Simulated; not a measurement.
# BaTiO3, a composed functional: a self-consistent calculation at fixed positions

Program: an electronic-structure code (development build), plane waves with its own PAW datasets. The cell is strained, with displaced atoms. It was generated, and needn't be a real material.

## Input

Lengths are in Å, energies in eV and positions fractional. Keys for the starting density, mixing and convergence are left out.

```yaml
crystal:
  lattice:
    - [3.952128, 0.149487, -0.008432]
    - [0.149487, 4.001051, 0.042466]
    - [-0.008482, 0.042714, 4.021865]
  atoms:
    - { symbol: Ba, position: [0.002077, 0.000242, 0.007404], spin: 0.0 }
    - { symbol: Ti, position: [0.50374, 0.493201, 0.507996], spin: 1.0 }
    - { symbol: O, position: [0.494168, 0.491916, 0.98897], spin: 0.0 }
    - { symbol: O, position: [0.515297, 0.999883, 0.514803], spin: 0.0 }
    - { symbol: O, position: [0.99016, 0.504521, 0.505845], spin: 0.0 }
kpoints:
  mp_grid: { grid: [3, 3, 3], shift: [0, 0, 0] }
magnetization:
  spin_polarized: true
scf:
  occupations: { method: fermi_dirac }
hamiltonian:
  pseudopotentials: { kind: paw }
  xc: { exchange: pbesol, correlation: pbesol, exx: { coeff: 0.403 } }
basis:
  ecutwfc: 420
```

## Result

The hybrid ran on the mesh above. Its free energy and density were then corrected to a 5×5×5 mesh, by adding the change that a PBEsol run showed between the two meshes.

- Free energy: -10093.6086 eV per cell, -2018.7217 eV per atom (its zero depends on the PAW datasets)
- Valence electrons: 40
- k-points at the start of the run: 14
- Spin: collinear, with every site's spin moment under 0.01 μB

Electrons near each atom are the smooth valence density's integral over a sphere (radii in Å: Ba 1.40, Ti 1.40, O 0.95). The spheres may overlap, only waves up to 11 Å⁻¹ are summed, and the values aren't ionic charges.

| Atom | Electrons |
|---|---|
| Ba 1 | 7.43 |
| Ti 2 | 11.61 |
| O 3 | 5.77 |
| O 4 | 5.76 |
| O 5 | 5.78 |

Long-wave Fourier components of the smooth valence density, as its integral over the cell times exp(-iG·r), in electrons:

| h k l | d, Å | Re | Im |
|---|---|---|---|
| 0 0 1 | 4.021 | -8.43 | 1.24 |
| 0 1 0 | 3.992 | -8.42 | -0.50 |
| 1 0 0 | 3.944 | -8.42 | 0.77 |
| 1 1 0 | 2.917 | 5.62 | 0.75 |
| 0 1 1 | 2.864 | 5.50 | -0.62 |
| 1 0 -1 | 2.823 | 5.35 | -0.01 |
| 1 0 1 | 2.808 | 5.22 | -2.09 |
| 0 1 -1 | 2.803 | 5.26 | 0.49 |
| 1 -1 0 | 2.706 | 5.01 | -0.51 |
| 1 1 1 | 2.374 | 7.46 | -0.05 |
| 1 1 -1 | 2.348 | 7.43 | -0.02 |
| 1 -1 -1 | 2.264 | 6.90 | 0.29 |
| 1 -1 1 | 2.226 | 6.68 | 0.27 |
| 0 0 2 | 2.011 | 14.8 | -0.92 |

This state isn't known to be the ground state.
